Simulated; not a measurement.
# Ca2Au2O4, PBE: a self-consistent calculation at fixed positions

Program: an electronic-structure code (development build), plane waves with its own PAW datasets. The cell is a known structure type with other elements put in, at an estimated volume. It was generated, and needn't be a real material.

## Input

Lengths are in Å, energies in eV and positions fractional. Keys for the starting density, mixing and convergence are left out.

```yaml
crystal:
  lattice:
    - [4.028754, 0.0, 0.0]
    - [2.014377, -5.880867, 0.0]
    - [0.0, 0.0, -5.879316]
  atoms:
    - { symbol: Ca, position: [0.312, 0.376, 0.75] }
    - { symbol: Ca, position: [0.688, 0.624, 0.25] }
    - { symbol: Au, position: [0.984, 0.032, 0.75] }
    - { symbol: Au, position: [0.016, 0.968, 0.25] }
    - { symbol: O, position: [0.118, 0.764, 0.0] }
    - { symbol: O, position: [0.882, 0.236, 0.5] }
    - { symbol: O, position: [0.882, 0.236, 0.0] }
    - { symbol: O, position: [0.118, 0.764, 0.5] }
kpoints:
  mp_grid: { grid: [5, 3, 3], shift: [0.0, 0.0, 0.0] }
magnetization:
  spin_polarized: false
scf:
  occupations: { method: fermi_dirac }
  lower_state_search: "off"
hamiltonian:
  pseudopotentials: { kind: paw }
  xc: pbe
basis:
  ecutwfc: 420
```

## Result

- Free energy: -32199.0592 eV per cell, -4024.8824 eV per atom (its zero depends on the PAW datasets)
- Energy extrapolated to zero smearing: -32198.9863 eV per cell
- Valence electrons: 82
- k-points at the start of the run: 16
- Spin: not polarised

Electrons near each atom are the smooth valence density's integral over a sphere (radii in Å: Ca 1.40, Au 1.40, O 0.95). The spheres may overlap, only waves up to 11 Å⁻¹ are summed, and the values aren't ionic charges.

| Atom | Electrons |
|---|---|
| Ca 1 | 8.39 |
| Ca 2 | 8.39 |
| Au 3 | 18.48 |
| Au 4 | 18.48 |
| O 5 | 5.68 |
| O 6 | 5.68 |
| O 7 | 5.68 |
| O 8 | 5.68 |

Long-wave Fourier components of the smooth valence density, as its integral over the cell times exp(-iG·r), in electrons:

| h k l | d, Å | Re | Im |
|---|---|---|---|
| 0 1 0 | 5.881 | 22.7 | 0.00 |
| 0 1 1 | 4.158 | 15.6 | 0.00 |
| 0 1 -1 | 4.158 | -15.6 | 0.00 |
| 1 0 0 | 3.811 | 37.3 | 0.00 |
| 1 1 0 | 3.811 | 37.3 | 0.00 |
| 1 0 1 | 3.198 | 8.45 | 0.00 |
| 1 0 -1 | 3.198 | -8.45 | 0.00 |
| 1 1 1 | 3.198 | -8.45 | 0.00 |
| 1 1 -1 | 3.198 | 8.45 | 0.00 |
| 0 2 0 | 2.940 | 3.57 | 0.00 |
| 0 0 2 | 2.940 | -16.3 | 0.00 |
| 1 2 0 | 2.810 | 20.1 | 0.00 |
| 1 -1 0 | 2.810 | 20.1 | 0.00 |
| 0 2 1 | 2.630 | -1.92 | 0.00 |

This state isn't known to be the ground state.
